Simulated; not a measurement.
# CuTe, PBE: a self-consistent calculation at fixed positions

Program: an electronic-structure code (development build), plane waves with its own PAW datasets. The cell is a known structure type with other elements put in, at an estimated volume. It was generated, and needn't be a real material.

## Input

Lengths are in Å, energies in eV and positions fractional. Keys for the starting density, mixing and convergence are left out.

```yaml
crystal:
  lattice:
    - [0.0, 2.82517381, 2.82517381]
    - [2.82517381, 0.0, 2.82517381]
    - [2.82517381, 2.82517381, 0.0]
  atoms:
    - { symbol: Cu, position: [0.0, 0.0, 0.0], spin: 1.0 }
    - { symbol: Te, position: [0.5, 0.5, 0.5] }
kpoints:
  mp_grid: { grid: [6, 6, 6], shift: [0.0, 0.0, 0.0] }
magnetization:
  spin_polarized: true
scf:
  occupations: { method: fermi_dirac }
hamiltonian:
  pseudopotentials: { kind: paw }
  xc: pbe
basis:
  ecutwfc: 420
```

## Result

- Free energy: -13605.0221 eV per cell, -6802.5111 eV per atom (its zero depends on the PAW datasets)
- Energy extrapolated to zero smearing: -13605.0001 eV per cell
- Valence electrons: 35
- k-points at the start of the run: 16
- Spin: collinear, with every site's spin moment under 0.01 μB

Electrons near each atom are the smooth valence density's integral over a sphere (radii in Å: Cu 1.40, Te 1.40). The spheres may overlap, only waves up to 11 Å⁻¹ are summed, and the values aren't ionic charges.

| Atom | Electrons |
|---|---|
| Cu 1 | 18.21 |
| Te 2 | 14.04 |

Long-wave Fourier components of the smooth valence density, as the integral over the cell of the density times exp(-iG·r), in electrons:

| h k l | d, Å | Re | Im |
|---|---|---|---|
| 0 1 0 | 3.262 | 5.04 | 0.00 |
| 1 0 0 | 3.262 | 5.04 | 0.00 |
| 0 0 1 | 3.262 | 5.04 | 0.00 |
| 1 1 1 | 3.262 | 5.04 | 0.00 |
| 0 1 1 | 2.825 | 23.0 | 0.00 |
| 1 0 1 | 2.825 | 23.0 | 0.00 |
| 1 1 0 | 2.825 | 23.0 | 0.00 |
| 0 1 -1 | 1.998 | 17.3 | 0.00 |
| 1 0 -1 | 1.998 | 17.3 | 0.00 |
| 1 1 2 | 1.998 | 17.3 | 0.00 |
| 1 2 1 | 1.998 | 17.3 | 0.00 |
| 1 -1 0 | 1.998 | 17.3 | 0.00 |
| 2 1 1 | 1.998 | 17.3 | 0.00 |
| 0 2 1 | 1.704 | 5.16 | 0.00 |

This state isn't known to be the ground state.
